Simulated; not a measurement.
# SmOs2, PBE: a self-consistent calculation at fixed positions

Program: an electronic-structure code (development build), plane waves with its own PAW datasets. The cell is a known structure type with other elements put in, then strained and with its atoms displaced. It was generated, and needn't be a real material.

## Input

Lengths are in Å, energies in eV and positions fractional. Keys for the starting density, mixing and convergence are left out.

```yaml
crystal:
  lattice:
    - [2.171071, 3.758145, 0.016332]
    - [-2.172506, 3.758974, 0.02094]
    - [-0.003323, 0.01552, 3.142093]
  atoms:
    - { symbol: Sm, position: [0.973335, 0.983803, 0.044893] }
    - { symbol: Os, position: [0.326674, 0.337819, 0.537734] }
    - { symbol: Os, position: [0.601222, 0.661621, 0.493755] }
kpoints:
  mp_grid: { grid: [5, 5, 6], shift: [0.5, 0.0, 0.0] }
magnetization:
  spin_polarized: false
scf:
  occupations: { method: fermi_dirac }
  lower_state_search: "off"
hamiltonian:
  pseudopotentials: { kind: paw }
  xc: pbe
basis:
  ecutwfc: 420
```

## Result

- Free energy: -31007.9473 eV per cell, -10335.9824 eV per atom (its zero depends on the PAW datasets)
- Energy extrapolated to zero smearing: -31007.6669 eV per cell
- Valence electrons: 48
- k-points at the start of the run: 76
- Spin: not polarised

Electrons near each atom are the smooth valence density's integral over a sphere (radii in Å: Sm 1.40, Os 1.40). The spheres may overlap, only waves up to 11 Å⁻¹ are summed, and the values aren't ionic charges.

| Atom | Electrons |
|---|---|
| Sm 1 | 14.16 |
| Os 2 | 15.24 |
| Os 3 | 15.25 |

Long-wave Fourier components of the smooth valence density, as its integral over the cell times exp(-iG·r), in electrons:

| h k l | d, Å | Re | Im |
|---|---|---|---|
| 0 1 0 | 3.761 | -1.11 | 1.06 |
| 1 0 0 | 3.760 | -3.60 | -1.48 |
| 1 1 0 | 3.758 | 3.66 | 1.30 |
| 0 0 1 | 3.142 | -10.0 | -0.70 |
| 1 1 1 | 2.422 | 9.03 | 0.20 |
| 0 1 1 | 2.420 | 15.5 | -2.07 |
| 1 0 1 | 2.415 | 17.0 | 0.56 |
| 1 0 -1 | 2.407 | 13.2 | 5.31 |
| 0 1 -1 | 2.403 | 11.8 | 3.06 |
| 1 1 -1 | 2.399 | 11.2 | 5.38 |
| 1 -1 0 | 2.172 | 16.8 | 2.93 |
| 1 2 0 | 2.171 | 16.5 | 4.68 |
| 2 1 0 | 2.170 | 14.9 | 7.15 |
| 0 2 0 | 1.881 | 0.44 | 0.88 |

This state isn't known to be the ground state.
